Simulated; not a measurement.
# K4O6Pb4, PBE: a self-consistent calculation at fixed positions

Program: an electronic-structure code (development build), plane waves with its own PAW datasets. The cell is strained, with displaced atoms. It was generated, and needn't be a real material.

## Input

Lengths are in Å, energies in eV and positions fractional. Keys for the starting density, mixing and convergence are left out.

```yaml
crystal:
  lattice:
    - [-4.087693, 4.058657, 4.251363]
    - [4.091921, -4.026961, 4.223894]
    - [4.166953, 4.106221, -4.219666]
  atoms:
    - { symbol: K, position: [0.022201, 0.028839, 0.024875] }
    - { symbol: K, position: [0.490178, 0.993788, 0.452857] }
    - { symbol: K, position: [0.456303, 0.509975, 0.010375] }
    - { symbol: K, position: [0.015754, 0.456586, 0.504016] }
    - { symbol: O, position: [0.257262, 0.539014, 0.288123] }
    - { symbol: O, position: [0.752333, 0.952095, 0.21289] }
    - { symbol: O, position: [0.29527, 0.247049, 0.518171] }
    - { symbol: O, position: [0.210186, 0.758681, 0.970418] }
    - { symbol: O, position: [0.536325, 0.277041, 0.243439] }
    - { symbol: O, position: [0.973463, 0.217454, 0.749745] }
    - { symbol: Pb, position: [0.52911, 0.507451, 0.525445] }
    - { symbol: Pb, position: [0.496104, 0.001985, 0.988242] }
    - { symbol: Pb, position: [0.986119, 0.502249, 0.999589] }
    - { symbol: Pb, position: [0.998473, 0.009504, 0.499288] }
kpoints:
  mp_grid: { grid: [3, 3, 3], shift: [0.5, 0.0, 0.5] }
magnetization:
  spin_polarized: false
scf:
  occupations: { method: fermi_dirac }
  lower_state_search: "off"
hamiltonian:
  pseudopotentials: { kind: paw }
  xc: pbe
basis:
  ecutwfc: 420
```

## Result

- Free energy: -57182.8115 eV per cell, -4084.4865 eV per atom (its zero depends on the PAW datasets)
- Energy extrapolated to zero smearing: -57182.8115 eV per cell
- Valence electrons: 128
- k-points at the start of the run: 14
- Spin: not polarised

Electrons near each atom are the smooth valence density's integral over a sphere (radii in Å: K 1.40, O 0.95, Pb 1.40). The spheres may overlap, only waves up to 11 Å⁻¹ are summed, and the values aren't ionic charges.

| Atom | Electrons |
|---|---|
| K 1 | 7.89 |
| K 2 | 7.90 |
| K 3 | 7.89 |
| K 4 | 7.89 |
| O 5 | 5.63 |
| O 6 | 5.71 |
| O 7 | 5.66 |
| O 8 | 5.64 |
| O 9 | 5.68 |
| O 10 | 5.70 |
| Pb 11 | 12.18 |
| Pb 12 | 12.22 |
| Pb 13 | 12.15 |
| Pb 14 | 12.39 |

Long-wave Fourier components of the smooth valence density, as the integral over the cell of the density times exp(-iG·r), in electrons:

| h k l | d, Å | Re | Im |
|---|---|---|---|
| 0 1 0 | 5.917 | 0.71 | -10.8 |
| 1 0 -1 | 5.912 | 1.06 | -11.0 |
| 1 0 0 | 5.902 | 0.05 | -10.1 |
| 0 0 1 | 5.862 | 0.46 | -10.3 |
| 0 1 -1 | 5.857 | -0.02 | 13.9 |
| 1 -1 0 | 5.750 | 0.57 | 10.4 |
| 1 1 -1 | 4.237 | -23.9 | 1.46 |
| 1 -1 -1 | 4.129 | -23.6 | -1.40 |
| 1 -1 1 | 4.082 | -23.0 | -0.13 |
| 1 1 0 | 3.444 | 3.21 | 6.31 |
| 1 1 -2 | 3.424 | -3.42 | -5.93 |
| 2 0 -1 | 3.419 | 2.22 | -6.18 |
| 0 1 1 | 3.407 | 4.09 | 9.16 |
| 0 2 -1 | 3.404 | -3.19 | 7.45 |

This state isn't known to be the ground state.
